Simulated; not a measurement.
# Ti6Pt2, a composed functional: a self-consistent calculation at fixed positions

Program: an electronic-structure code (development build), plane waves with its own PAW datasets. The cell matches entry 1523943 of the Crystallography Open Database, at 1.023 times its volume per atom.

## Input

Lengths are in Å, energies in eV and positions fractional. Keys for the starting density, mixing and convergence are left out.

```yaml
crystal:
  lattice:
    - [5.068349, 0.0, 0.0]
    - [0.0, 5.068349, 0.0]
    - [0.0, 0.0, 5.068349]
  atoms:
    - { symbol: Ti, position: [0.25, 0.0, 0.5] }
    - { symbol: Ti, position: [0.5, 0.75, 0.0] }
    - { symbol: Ti, position: [0.75, 0.0, 0.5] }
    - { symbol: Ti, position: [0.5, 0.25, 0.0] }
    - { symbol: Ti, position: [0.0, 0.5, 0.75] }
    - { symbol: Ti, position: [0.0, 0.5, 0.25] }
    - { symbol: Pt, position: [0.0, 0.0, 0.0] }
    - { symbol: Pt, position: [0.5, 0.5, 0.5] }
kpoints:
  mp_grid: { grid: [4, 4, 4], shift: [0.5, 0.5, 0.5] }
magnetization:
  spin_polarized: false
scf:
  occupations: { method: fermi_dirac }
  lower_state_search: "off"
hamiltonian:
  pseudopotentials: { kind: paw }
  xc: { exchange: { slater: 0.58, pbe: 0.42 }, correlation: pbe }
basis:
  ecutwfc: 420
```

## Result

- Free energy: -39369.4465 eV per cell, -4921.1808 eV per atom (its zero depends on the PAW datasets)
- Energy extrapolated to zero smearing: -39369.2807 eV per cell
- Valence electrons: 108
- k-points at the start of the run: 4
- Spin: not polarised

Electrons near each atom are the smooth valence density's integral over a sphere (radii in Å: Ti 1.40, Pt 1.40). The spheres may overlap, only waves up to 11 Å⁻¹ are summed, and the values aren't ionic charges.

| Atom | Electrons |
|---|---|
| Ti 1 | 11.01 |
| Ti 2 | 11.01 |
| Ti 3 | 11.01 |
| Ti 4 | 11.01 |
| Ti 5 | 11.01 |
| Ti 6 | 11.01 |
| Pt 7 | 17.08 |
| Pt 8 | 17.08 |

Long-wave Fourier components of the smooth valence density, as its integral over the cell times exp(-iG·r), in electrons:

| h k l | d, Å | Re | Im |
|---|---|---|---|
| 0 1 1 | 3.584 | 8.38 | 0.00 |
| 0 1 -1 | 3.584 | 8.38 | 0.00 |
| 1 0 1 | 3.584 | 8.38 | 0.00 |
| 1 0 -1 | 3.584 | 8.38 | 0.00 |
| 1 1 0 | 3.584 | 8.38 | 0.00 |
| 1 -1 0 | 3.584 | 8.38 | 0.00 |
| 0 0 2 | 2.534 | 30.7 | 0.00 |
| 0 2 0 | 2.534 | 30.7 | 0.00 |
| 2 0 0 | 2.534 | 30.7 | 0.00 |
| 0 1 2 | 2.267 | 22.2 | 0.00 |
| 0 1 -2 | 2.267 | 22.2 | 0.00 |
| 0 2 1 | 2.267 | -22.2 | 0.00 |
| 0 2 -1 | 2.267 | -22.2 | 0.00 |
| 1 0 2 | 2.267 | -22.2 | 0.00 |

This state isn't known to be the ground state.
